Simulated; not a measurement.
# Si4Y4, PBE: a self-consistent calculation at fixed positions

Program: an electronic-structure code (development build), plane waves with its own PAW datasets. The cell is a known structure type with other elements put in, then strained and with its atoms displaced. It was generated, and needn't be a real material.

## Input

Lengths are in Å, energies in eV and positions fractional. Keys for the starting density, mixing and convergence are left out.

```yaml
crystal:
  lattice:
    - [7.886055, 0.001037, 0.083793]
    - [0.000494, 3.773859, -0.03691]
    - [0.060086, -0.055543, 5.604217]
  atoms:
    - { symbol: Si, position: [0.034824, 0.241838, 0.629746] }
    - { symbol: Si, position: [0.479998, 0.754727, 0.100077] }
    - { symbol: Si, position: [0.547379, 0.225184, 0.875134] }
    - { symbol: Si, position: [0.97137, 0.760678, 0.369685] }
    - { symbol: "Y", position: [0.187715, 0.247232, 0.113925] }
    - { symbol: "Y", position: [0.315566, 0.743023, 0.613078] }
    - { symbol: "Y", position: [0.679063, 0.23175, 0.387992] }
    - { symbol: "Y", position: [0.824648, 0.7555, 0.891929] }
kpoints:
  mp_grid: { grid: [3, 5, 3], shift: [0.0, 0.5, 0.0] }
magnetization:
  spin_polarized: false
scf:
  occupations: { method: fermi_dirac }
  lower_state_search: "off"
hamiltonian:
  pseudopotentials: { kind: paw }
  xc: pbe
basis:
  ecutwfc: 420
```

## Result

- Free energy: -17944.4191 eV per cell, -2243.0524 eV per atom (its zero depends on the PAW datasets)
- Energy extrapolated to zero smearing: -17944.3455 eV per cell
- Valence electrons: 60
- k-points at the start of the run: 23
- Spin: not polarised

Electrons near each atom are the smooth valence density's integral over a sphere (radii in Å: Si 1.40, Y 1.40). The spheres may overlap, only waves up to 11 Å⁻¹ are summed, and the values aren't ionic charges.

| Atom | Electrons |
|---|---|
| Si 1 | 3.54 |
| Si 2 | 3.64 |
| Si 3 | 3.65 |
| Si 4 | 3.53 |
| Y 5 | 8.97 |
| Y 6 | 8.95 |
| Y 7 | 8.96 |
| Y 8 | 9.01 |

Long-wave Fourier components of the smooth valence density, as its integral over the cell times exp(-iG·r), in electrons:

| h k l | d, Å | Re | Im |
|---|---|---|---|
| 1 0 0 | 7.885 | 0.07 | -0.01 |
| 0 0 1 | 5.603 | 0.54 | 0.14 |
| 1 0 1 | 4.614 | 3.24 | 0.52 |
| 1 0 -1 | 4.522 | 3.02 | 0.18 |
| 2 0 0 | 3.942 | -10.9 | -0.37 |
| 0 1 0 | 3.773 | 1.43 | 0.07 |
| 1 1 0 | 3.404 | -0.17 | 1.56 |
| 1 -1 0 | 3.403 | -0.17 | 0.48 |
| 2 0 1 | 3.257 | -9.53 | 0.88 |
| 2 0 -1 | 3.192 | 9.67 | 0.27 |
| 0 1 -1 | 3.159 | 10.7 | 0.72 |
| 0 1 1 | 3.102 | -10.6 | -0.10 |
| 1 -1 1 | 2.944 | 13.4 | -0.82 |
| 1 1 -1 | 2.921 | -13.7 | -0.98 |

This state isn't known to be the ground state.
